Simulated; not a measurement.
# Sr2MnO4, PBE +U with spin-orbit coupling: a self-consistent calculation at fixed positions

Program: an electronic-structure code (development build), plane waves with its own PAW datasets. The cell matches entry 1008125 of the Crystallography Open Database, at 0.970 times its volume per atom.

## Input

Lengths are in Å, energies in eV and positions fractional. Keys for the starting density, mixing and convergence are left out.

```yaml
crystal:
  lattice:
    - [0.0, 3.749061, 0.0]
    - [3.749061, 0.0, 0.0]
    - [1.874531, 1.874531, -6.185407]
  atoms:
    - { symbol: Sr, position: [0.356, 0.356, 0.288] }
    - { symbol: Sr, position: [0.644, 0.644, 0.712] }
    - { symbol: Mn, position: [0.0, 0.0, 0.0], spin: 4.5, spin_axis: [0.27855, 0.27855, -0.91914] }
    - { symbol: O, position: [0.5, 0.0, 0.0] }
    - { symbol: O, position: [0.0, 0.5, 0.0] }
    - { symbol: O, position: [0.157, 0.157, 0.686] }
    - { symbol: O, position: [0.843, 0.843, 0.314] }
kpoints:
  mp_grid: { grid: [5, 5, 3], shift: [0.5, 0.5, 0.5] }
magnetization:
  noncollinear: true
  spin_orbit: true
scf:
  occupations: { method: cold, width: 0.1395 }
hamiltonian:
  pseudopotentials: { kind: paw_fr }
  xc: pbe
  hubbard:
    projectors: all-electron-ortho-atomic
    sites: [{ species: Mn, l: d, u: 6.5, j: 0.6 }]
basis:
  ecutwfc: 420
```

## Result

- Free energy: -13261.6855 eV per cell, -1894.5265 eV per atom (its zero depends on the PAW datasets)
- Energy extrapolated to zero smearing: -13261.6855 eV per cell
- Valence electrons: 59
- k-points at the start of the run: 24
- Spin: spinor wavefunctions
- Total spin moment of the cell: about (0.8, 0.8, -2.8) μB

Electrons near each atom are the smooth valence density's integral over a sphere (radii in Å: Sr 1.40, Mn 1.40, O 0.95). The spheres may overlap, only waves up to 11 Å⁻¹ are summed, and the values aren't ionic charges. The spin moments are the program's own, under a smooth weight round each atom that overlaps its neighbours', so an atom can show some of a neighbour's spin and they needn't add up to the total.

| Atom | Electrons | Spin moment (x, y, z), μB |
|---|---|---|
| Sr 1 | 8.18 | 0.00, 0.00, -0.01 |
| Sr 2 | 8.18 | 0.00, 0.00, -0.01 |
| Mn 3 | 15.87 | 0.81, 0.81, -2.60 |
| O 4 | 5.80 | 0.10, 0.10, -0.31 |
| O 5 | 5.80 | 0.10, 0.10, -0.31 |
| O 6 | 5.67 | 0.03, 0.03, -0.09 |
| O 7 | 5.67 | 0.03, 0.03, -0.09 |

Eigenvalues of the Hubbard occupation matrices (spin and orbital together):

- Mn 3 3d: 0.11 0.11 0.12 0.30 0.33 0.49 0.56 1.00 1.00 1.00

Long-wave Fourier components of the smooth valence density, as its integral over the cell times exp(-iG·r), in electrons:

| h k l | d, Å | Re | Im |
|---|---|---|---|
| 0 0 1 | 6.185 | 16.5 | 0.00 |
| 0 1 1 | 3.588 | 9.66 | 0.00 |
| 1 0 1 | 3.588 | 9.66 | 0.00 |
| 0 1 0 | 3.588 | 9.66 | 0.00 |
| 1 0 0 | 3.588 | 9.66 | 0.00 |
| 0 0 2 | 3.093 | 4.36 | 0.00 |
| 0 1 2 | 2.774 | 8.84 | 0.00 |
| 1 0 2 | 2.774 | 8.84 | 0.00 |
| 0 1 -1 | 2.774 | 8.84 | 0.00 |
| 1 0 -1 | 2.774 | 8.84 | 0.00 |
| 1 -1 0 | 2.651 | 17.3 | 0.00 |
| 1 1 1 | 2.651 | 17.3 | 0.00 |
| 1 1 2 | 2.437 | -3.59 | 0.00 |
| 1 -1 1 | 2.437 | -3.59 | 0.00 |

This state isn't known to be the ground state.
